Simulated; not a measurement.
# Fe2N4C2, PBE: a self-consistent calculation at fixed positions

Program: an electronic-structure code (development build), plane waves with its own PAW datasets. The cell is a slab in vacuum. It was generated, and needn't be a real material.

## Input

Lengths are in Å, energies in eV and positions fractional. Keys for the starting density, mixing and convergence are left out.

```yaml
crystal:
  lattice:
    - [3.301885, 0.0, 0.0]
    - [1.586647, 2.869931, 0.0]
    - [0.0, 0.0, 21.713852]
  atoms:
    - { symbol: Fe, position: [0.926466, 0.071713, 0.083604] }
    - { symbol: Fe, position: [0.946443, 0.973559, 0.299709] }
    - { symbol: "N", position: [0.699986, 0.673381, 0.018182] }
    - { symbol: "N", position: [0.317417, 0.27166, 0.251167] }
    - { symbol: "N", position: [0.609527, 0.67861, 0.353984] }
    - { symbol: "N", position: [0.27577, 0.33076, 0.128723] }
    - { symbol: C, position: [0.618433, 0.65662, 0.409381] }
    - { symbol: C, position: [0.335029, 0.310897, 0.195974] }
kpoints:
  mp_grid: { grid: [6, 6, 1], shift: [0.5, 0.0, 0.0] }
magnetization:
  spin_polarized: false
scf:
  occupations: { method: fermi_dirac }
  lower_state_search: "off"
hamiltonian:
  pseudopotentials: { kind: paw }
  xc: pbe
basis:
  ecutwfc: 420
```

## Result

- Free energy: -10988.2898 eV per cell, -1373.5362 eV per atom (its zero depends on the PAW datasets)
- Energy extrapolated to zero smearing: -10988.0976 eV per cell
- Valence electrons: 60
- k-points at the start of the run: 18
- Spin: not polarised

Electrons near each atom are the smooth valence density's integral over a sphere (radii in Å: Fe 1.40, N 1.02, C 1.06). The spheres may overlap, only waves up to 11 Å⁻¹ are summed, and the values aren't ionic charges.

| Atom | Electrons |
|---|---|
| Fe 1 | 15.41 |
| Fe 2 | 15.42 |
| N 3 | 4.22 |
| N 4 | 5.33 |
| N 5 | 5.32 |
| N 6 | 4.89 |
| C 7 | 4.22 |
| C 8 | 4.65 |

Long-wave Fourier components of the smooth valence density, as the integral over the cell of the density times exp(-iG·r), in electrons:

| h k l | d, Å | Re | Im |
|---|---|---|---|
| 0 0 1 | 21.714 | 12.1 | -41.9 |
| 0 0 2 | 10.857 | -7.73 | -4.46 |
| 0 0 3 | 7.238 | 14.6 | -9.44 |
| 0 0 4 | 5.428 | -3.88 | -23.8 |
| 0 0 5 | 4.343 | -18.1 | -6.22 |
| 0 0 6 | 3.619 | -7.74 | 8.13 |
| 0 0 7 | 3.102 | 1.40 | 1.80 |
| 1 0 0 | 2.890 | 12.4 | 7.27 |
| 0 1 0 | 2.870 | 14.1 | -3.47 |
| 1 0 1 | 2.864 | 8.36 | -8.39 |
| 1 0 -1 | 2.864 | 4.69 | 10.2 |
| 0 1 1 | 2.845 | 0.24 | -19.0 |
| 0 1 -1 | 2.845 | 8.40 | 3.38 |
| 1 1 0 | 2.834 | 11.0 | 3.31 |

This state isn't known to be the ground state. Spin polarisation was switched off, and a magnetic state may lie much lower.
